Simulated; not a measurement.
# ErP, PBE: a self-consistent calculation at fixed positions

Program: an electronic-structure code (development build), plane waves with its own PAW datasets. The cell is a known structure type with other elements put in, at an estimated volume. It was generated, and needn't be a real material.

## Input

Lengths are in Å, energies in eV and positions fractional. Keys for the starting density, mixing and convergence are left out.

```yaml
crystal:
  lattice:
    - [0.0, 2.772183, 2.772183]
    - [2.772183, 0.0, 2.772183]
    - [2.772183, 2.772183, 0.0]
  atoms:
    - { symbol: Er, position: [0.0, 0.0, 0.0] }
    - { symbol: P, position: [0.5, 0.5, 0.5] }
kpoints:
  mp_grid: { grid: [6, 6, 6], shift: [0.0, 0.0, 0.0] }
magnetization:
  spin_polarized: false
scf:
  occupations: { method: cold, width: 0.0382 }
  lower_state_search: "off"
hamiltonian:
  pseudopotentials: { kind: paw }
  xc: pbe
basis:
  ecutwfc: 420
```

## Result

- Free energy: -12844.0595 eV per cell, -6422.0298 eV per atom (its zero depends on the PAW datasets)
- Energy extrapolated to zero smearing: -12844.0619 eV per cell
- Valence electrons: 27
- k-points at the start of the run: 16
- Spin: not polarised

Electrons near each atom are the smooth valence density's integral over a sphere (radii in Å: Er 1.40, P 1.39). The spheres may overlap, only waves up to 11 Å⁻¹ are summed, and the values aren't ionic charges.

| Atom | Electrons |
|---|---|
| Er 1 | 20.06 |
| P 2 | 4.62 |

Long-wave Fourier components of the smooth valence density, as its integral over the cell times exp(-iG·r), in electrons:

| h k l | d, Å | Re | Im |
|---|---|---|---|
| 0 0 1 | 3.201 | 13.0 | 0.00 |
| 0 1 0 | 3.201 | 13.0 | 0.00 |
| 1 0 0 | 3.201 | 13.0 | 0.00 |
| 1 1 1 | 3.201 | 13.0 | 0.00 |
| 0 1 1 | 2.772 | 15.2 | 0.00 |
| 1 0 1 | 2.772 | 15.2 | 0.00 |
| 1 1 0 | 2.772 | 15.2 | 0.00 |
| 0 1 -1 | 1.960 | 10.2 | 0.00 |
| 1 0 -1 | 1.960 | 10.2 | 0.00 |
| 1 1 2 | 1.960 | 10.2 | 0.00 |
| 1 2 1 | 1.960 | 10.2 | 0.00 |
| 1 -1 0 | 1.960 | 10.2 | 0.00 |
| 2 1 1 | 1.960 | 10.2 | 0.00 |
| 0 1 2 | 1.672 | 8.15 | 0.00 |

This state isn't known to be the ground state.
